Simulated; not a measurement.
# Fe2Br2O6N6, a composed functional +U: a self-consistent calculation at fixed positions

Program: an electronic-structure code (development build), plane waves with its own PAW datasets. The cell is a known structure type with other elements put in, at an estimated volume. It was generated, and needn't be a real material.

## Input

Lengths are in Å, energies in eV and positions fractional. Keys for the starting density, mixing and convergence are left out.

```yaml
crystal:
  lattice:
    - [7.388519, 0.0, 0.0]
    - [-3.694259, 6.398646, 0.0]
    - [0.0, 0.0, 6.224302]
  atoms:
    - { symbol: Fe, position: [0.6667, 0.3333, 0.28987] }
    - { symbol: Fe, position: [0.3334, 0.6667, 0.78987] }
    - { symbol: Br, position: [0.6667, 0.3333, 0.6626] }
    - { symbol: Br, position: [0.3334, 0.6667, 0.1626] }
    - { symbol: O, position: [0.8637, 0.7274, 0.0581] }
    - { symbol: O, position: [0.1363, 0.8637, 0.5581] }
    - { symbol: O, position: [0.2726, 0.1363, 0.0581] }
    - { symbol: O, position: [0.1363, 0.2726, 0.5581] }
    - { symbol: O, position: [0.8637, 0.1363, 0.0581] }
    - { symbol: O, position: [0.7274, 0.8637, 0.5581] }
    - { symbol: "N", position: [0.7935, 0.5869, 0.1828] }
    - { symbol: "N", position: [0.2066, 0.7935, 0.6828] }
    - { symbol: "N", position: [0.4131, 0.2066, 0.1828] }
    - { symbol: "N", position: [0.2065, 0.4131, 0.6828] }
    - { symbol: "N", position: [0.7934, 0.2065, 0.1828] }
    - { symbol: "N", position: [0.5869, 0.7934, 0.6828] }
kpoints:
  mp_grid: { grid: [3, 3, 3], shift: [0.0, 0.0, 0.0] }
magnetization:
  spin_polarized: false
scf:
  occupations: { method: fermi_dirac }
  lower_state_search: "off"
hamiltonian:
  pseudopotentials: { kind: paw }
  xc:
    exchange: { pbe: { weight: 1.0, kappa: 1.242, mu: 0.1509 } }
    correlation: { pbe: { weight: 1.0, beta: 0.0427 } }
  hubbard:
    projectors: all-electron-ortho-atomic
    sites:
      - { species: Fe, l: d, u_eff: 6.34 }
      - { species: O, l: p, u_eff: 2.08 }
basis:
  ecutwfc: 420
```

## Result

- Free energy: -20076.7167 eV per cell, -1254.7948 eV per atom (its zero depends on the PAW datasets)
- Energy extrapolated to zero smearing: -20076.7081 eV per cell
- Valence electrons: 112
- k-points at the start of the run: 14
- Spin: not polarised

Electrons near each atom are the smooth valence density's integral over a sphere (radii in Å: Fe 1.40, Br 1.40, O 0.95, N 1.02). The spheres may overlap, only waves up to 11 Å⁻¹ are summed, and the values aren't ionic charges.

| Atom | Electrons |
|---|---|
| Fe 1 | 17.21 |
| Fe 2 | 17.21 |
| Br 3 | 6.12 |
| Br 4 | 6.12 |
| O 5 | 5.94 |
| O 6 | 5.94 |
| O 7 | 5.94 |
| O 8 | 5.94 |
| O 9 | 5.94 |
| O 10 | 5.94 |
| N 11 | 5.52 |
| N 12 | 5.52 |
| N 13 | 5.52 |
| N 14 | 5.52 |
| N 15 | 5.52 |
| N 16 | 5.52 |

Eigenvalues of the Hubbard occupation matrices (for one spin):

- Fe 1 3d: 0.58 0.62 0.62 0.79 0.79
- Fe 2 3d: 0.58 0.62 0.62 0.79 0.79
- O 5 2p: 0.67 0.72 0.78
- O 6 2p: 0.67 0.72 0.78
- O 7 2p: 0.67 0.72 0.78
- O 8 2p: 0.67 0.72 0.78
- O 9 2p: 0.67 0.72 0.78
- O 10 2p: 0.67 0.72 0.78

Long-wave Fourier components of the smooth valence density, as its integral over the cell times exp(-iG·r), in electrons:

| h k l | d, Å | Re | Im |
|---|---|---|---|
| 0 1 0 | 6.399 | -10.3 | 0.00 |
| 1 0 0 | 6.399 | -10.3 | 0.01 |
| 1 -1 0 | 6.399 | -10.3 | 0.01 |
| 0 1 1 | 4.462 | -27.7 | 0.59 |
| 0 1 -1 | 4.462 | 27.7 | 0.59 |
| 1 0 1 | 4.462 | 27.7 | -0.60 |
| 1 0 -1 | 4.462 | -27.7 | -0.59 |
| 1 -1 1 | 4.462 | -27.7 | 0.60 |
| 1 -1 -1 | 4.462 | 27.7 | 0.59 |
| 1 1 0 | 3.694 | 23.5 | -0.01 |
| 1 -2 0 | 3.694 | 23.5 | -0.01 |
| 2 -1 0 | 3.694 | 23.5 | -0.02 |
| 0 2 0 | 3.199 | -34.2 | 0.00 |
| 2 0 0 | 3.199 | -34.2 | 0.01 |

This state isn't known to be the ground state.
